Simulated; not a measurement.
# MoKRb2F6, PBE: a self-consistent calculation at fixed positions

Program: an electronic-structure code (development build), plane waves with its own PAW datasets. The cell is strained, with displaced atoms. It was generated, and needn't be a real material.

## Input

Lengths are in Å, energies in eV and positions fractional. Keys for the starting density, mixing and convergence are left out.

```yaml
crystal:
  lattice:
    - [-0.003066, 4.465688, 4.451648]
    - [4.378979, 0.025578, 4.423004]
    - [4.396001, 4.454066, 0.008556]
  atoms:
    - { symbol: Mo, position: [0.00394, 0.992596, 0.010801] }
    - { symbol: K, position: [0.520236, 0.48052, 0.498173] }
    - { symbol: Rb, position: [0.2487, 0.253314, 0.240521] }
    - { symbol: Rb, position: [0.752249, 0.735407, 0.764954] }
    - { symbol: F, position: [0.788277, 0.225322, 0.209695] }
    - { symbol: F, position: [0.241213, 0.755339, 0.229405] }
    - { symbol: F, position: [0.208122, 0.763548, 0.789215] }
    - { symbol: F, position: [0.784389, 0.221084, 0.77077] }
    - { symbol: F, position: [0.230228, 0.235275, 0.754067] }
    - { symbol: F, position: [0.751205, 0.78985, 0.227775] }
kpoints:
  mp_grid: { grid: [4, 4, 4], shift: [0.5, 0.0, 0.5] }
magnetization:
  spin_polarized: false
scf:
  occupations: { method: fermi_dirac }
  lower_state_search: "off"
hamiltonian:
  pseudopotentials: { kind: paw }
  xc: pbe
basis:
  ecutwfc: 420
```

## Result

- Free energy: -17886.4467 eV per cell, -1788.6447 eV per atom (its zero depends on the PAW datasets)
- Energy extrapolated to zero smearing: -17886.2491 eV per cell
- Valence electrons: 83
- k-points at the start of the run: 32
- Spin: not polarised

Electrons near each atom are the smooth valence density's integral over a sphere (radii in Å: Mo 1.40, K 1.40, Rb 1.40, F 0.96). The spheres may overlap, only waves up to 11 Å⁻¹ are summed, and the values aren't ionic charges.

| Atom | Electrons |
|---|---|
| Mo 1 | 13.16 |
| K 2 | 8.01 |
| Rb 3 | 7.45 |
| Rb 4 | 7.45 |
| F 5 | 6.78 |
| F 6 | 6.73 |
| F 7 | 6.74 |
| F 8 | 6.73 |
| F 9 | 6.72 |
| F 10 | 6.73 |

Long-wave Fourier components of the smooth valence density, as its integral over the cell times exp(-iG·r), in electrons:

| h k l | d, Å | Re | Im |
|---|---|---|---|
| 1 0 0 | 5.124 | 9.96 | 0.53 |
| 1 1 1 | 5.119 | 9.06 | -0.40 |
| 0 0 1 | 5.106 | 10.8 | -0.73 |
| 0 1 0 | 5.080 | 8.34 | -0.38 |
| 1 0 1 | 4.447 | 17.9 | 1.19 |
| 1 1 0 | 4.433 | 17.8 | 0.56 |
| 0 1 1 | 4.389 | 18.4 | 0.66 |
| 2 1 1 | 3.153 | 11.5 | -0.52 |
| 1 1 2 | 3.129 | 11.8 | -0.27 |
| 0 1 -1 | 3.126 | 11.3 | 2.98 |
| 1 0 -1 | 3.126 | 12.2 | -1.26 |
| 1 -1 0 | 3.119 | 11.6 | 1.26 |
| 1 2 1 | 3.112 | 11.6 | 1.41 |
| 2 1 2 | 2.685 | 1.44 | 0.19 |

This state isn't known to be the ground state.
